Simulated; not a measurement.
# Sr3Cr2O8, r2SCAN: a self-consistent calculation at fixed positions

Program: an electronic-structure code (development build), plane waves with its own PAW datasets. The cell is strained, with displaced atoms. It was generated, and needn't be a real material.

## Input

Lengths are in Å, energies in eV and positions fractional. Keys for the starting density, mixing and convergence are left out.

```yaml
crystal:
  lattice:
    - [2.824603, 4.806948, 0.039356]
    - [-2.706077, 4.738517, 0.014758]
    - [-0.0097, -3.14396, 6.582501]
  atoms:
    - { symbol: Sr, position: [0.010363, 0.99292, 0.004203] }
    - { symbol: Sr, position: [0.204529, 0.204486, 0.608181] }
    - { symbol: Sr, position: [0.811371, 0.782609, 0.391064] }
    - { symbol: Cr, position: [0.39592, 0.407763, 0.218545] }
    - { symbol: Cr, position: [0.592305, 0.599225, 0.776143] }
    - { symbol: O, position: [0.324968, 0.328688, 0.964254] }
    - { symbol: O, position: [0.679729, 0.67713, 0.037469] }
    - { symbol: O, position: [0.729986, 0.222322, 0.685296] }
    - { symbol: O, position: [0.72401, 0.727858, 0.684765] }
    - { symbol: O, position: [0.228043, 0.727211, 0.693917] }
    - { symbol: O, position: [0.272365, 0.773588, 0.303427] }
    - { symbol: O, position: [0.777084, 0.267856, 0.30071] }
    - { symbol: O, position: [0.271807, 0.261572, 0.307431] }
kpoints:
  mp_grid: { grid: [4, 4, 3], shift: [0.0, 0.0, 0.0] }
magnetization:
  spin_polarized: false
scf:
  occupations: { method: fermi_dirac }
  lower_state_search: "off"
hamiltonian:
  pseudopotentials: { kind: paw }
  xc: r2scan
basis:
  ecutwfc: 500
```

## Result

- Free energy: -21992.7860 eV per cell, -1691.7528 eV per atom (its zero depends on the PAW datasets)
- Energy extrapolated to zero smearing: -21992.6103 eV per cell
- Valence electrons: 106
- k-points at the start of the run: 26
- Spin: not polarised

Electrons near each atom are the smooth valence density's integral over a sphere (radii in Å: Sr 1.40, Cr 1.40, O 0.95). The spheres may overlap, only waves up to 11 Å⁻¹ are summed, and the values aren't ionic charges.

| Atom | Electrons |
|---|---|
| Sr 1 | 8.03 |
| Sr 2 | 8.09 |
| Sr 3 | 8.10 |
| Cr 4 | 16.01 |
| Cr 5 | 16.03 |
| O 6 | 5.73 |
| O 7 | 5.70 |
| O 8 | 5.71 |
| O 9 | 5.79 |
| O 10 | 5.74 |
| O 11 | 5.76 |
| O 12 | 5.69 |
| O 13 | 5.78 |

Long-wave Fourier components of the smooth valence density, as its integral over the cell times exp(-iG·r), in electrons:

| h k l | d, Å | Re | Im |
|---|---|---|---|
| 0 0 1 | 6.600 | -1.09 | -0.57 |
| 1 0 0 | 4.713 | -13.4 | -1.27 |
| 1 1 -1 | 4.627 | -12.9 | 0.19 |
| 0 1 0 | 4.602 | -14.3 | 0.86 |
| 1 0 -1 | 4.323 | 8.17 | 0.36 |
| 1 1 0 | 4.317 | 7.12 | -0.14 |
| 0 1 -1 | 4.274 | 8.39 | 0.13 |
| 1 0 1 | 3.483 | -15.7 | -1.96 |
| 0 1 1 | 3.418 | -15.4 | 0.08 |
| 1 1 -2 | 3.416 | -14.8 | 1.26 |
| 0 0 2 | 3.300 | -23.7 | -2.06 |
| 1 1 1 | 3.064 | 20.0 | 0.63 |
| 1 0 -2 | 3.044 | 18.8 | -0.12 |
| 0 1 -2 | 3.040 | 19.4 | -0.23 |

This state isn't known to be the ground state.
